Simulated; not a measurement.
# BaMo6Se8, r2SCAN: a self-consistent calculation at fixed positions

Program: an electronic-structure code (development build), plane waves with its own PAW datasets. The cell is a known structure type with other elements put in, at an estimated volume. It was generated, and needn't be a real material.

## Input

Lengths are in Å, energies in eV and positions fractional. Keys for the starting density, mixing and convergence are left out.

```yaml
crystal:
  lattice:
    - [6.892798, 0.0, 0.0]
    - [0.172981, 6.89063, 0.0]
    - [0.172981, 0.168686, 6.888565]
  atoms:
    - { symbol: Ba, position: [0.0, 0.0, 0.0] }
    - { symbol: Mo, position: [0.23479, 0.56589, 0.41741] }
    - { symbol: Mo, position: [0.41741, 0.23479, 0.56589] }
    - { symbol: Mo, position: [0.56589, 0.41741, 0.23479] }
    - { symbol: Mo, position: [0.76521, 0.43411, 0.58259] }
    - { symbol: Mo, position: [0.58259, 0.76521, 0.43411] }
    - { symbol: Mo, position: [0.43411, 0.58259, 0.76521] }
    - { symbol: Se, position: [0.1233, 0.3907, 0.7365] }
    - { symbol: Se, position: [0.7365, 0.1233, 0.3907] }
    - { symbol: Se, position: [0.3907, 0.7365, 0.1233] }
    - { symbol: Se, position: [0.8767, 0.6093, 0.2635] }
    - { symbol: Se, position: [0.2635, 0.8767, 0.6093] }
    - { symbol: Se, position: [0.6093, 0.2635, 0.8767] }
    - { symbol: Se, position: [0.2512, 0.2512, 0.2512] }
    - { symbol: Se, position: [0.7488, 0.7488, 0.7488] }
kpoints:
  mp_grid: { grid: [3, 3, 3], shift: [0.5, 0.5, 0.5] }
magnetization:
  spin_polarized: false
scf:
  occupations: { method: fermi_dirac, width: 0.0668 }
  lower_state_search: "off"
hamiltonian:
  pseudopotentials: { kind: paw }
  xc: r2scan
basis:
  ecutwfc: 500
```

## Result

- Free energy: -79607.5817 eV per cell, -5307.1721 eV per atom (its zero depends on the PAW datasets)
- Energy extrapolated to zero smearing: -79607.5181 eV per cell
- Valence electrons: 222
- k-points at the start of the run: 6
- Spin: not polarised

Electrons near each atom are the smooth valence density's integral over a sphere (radii in Å: Ba 1.40, Mo 1.40, Se 1.40). The spheres may overlap, only waves up to 11 Å⁻¹ are summed, and the values aren't ionic charges.

| Atom | Electrons |
|---|---|
| Ba 1 | 7.36 |
| Mo 2 | 12.83 |
| Mo 3 | 12.83 |
| Mo 4 | 12.83 |
| Mo 5 | 12.83 |
| Mo 6 | 12.83 |
| Mo 7 | 12.83 |
| Se 8 | 15.28 |
| Se 9 | 15.28 |
| Se 10 | 15.28 |
| Se 11 | 15.28 |
| Se 12 | 15.28 |
| Se 13 | 15.28 |
| Se 14 | 15.35 |
| Se 15 | 15.35 |

Long-wave Fourier components of the smooth valence density, as its integral over the cell times exp(-iG·r), in electrons:

| h k l | d, Å | Re | Im |
|---|---|---|---|
| 0 0 1 | 6.889 | -38.3 | 0.00 |
| 0 1 0 | 6.889 | -38.3 | 0.00 |
| 1 0 0 | 6.889 | -38.3 | 0.00 |
| 1 0 1 | 4.932 | 4.32 | 0.00 |
| 0 1 1 | 4.932 | 4.32 | 0.00 |
| 1 1 0 | 4.932 | 4.32 | 0.00 |
| 0 1 -1 | 4.812 | 5.94 | 0.00 |
| 1 0 -1 | 4.812 | 5.94 | 0.00 |
| 1 -1 0 | 4.812 | 5.94 | 0.00 |
| 1 1 1 | 4.078 | 17.0 | 0.00 |
| 1 1 -1 | 3.945 | 11.3 | 0.00 |
| 1 -1 1 | 3.945 | 11.3 | 0.00 |
| 1 -1 -1 | 3.945 | 11.3 | 0.00 |
| 0 0 2 | 3.444 | -34.0 | 0.00 |

This state isn't known to be the ground state.
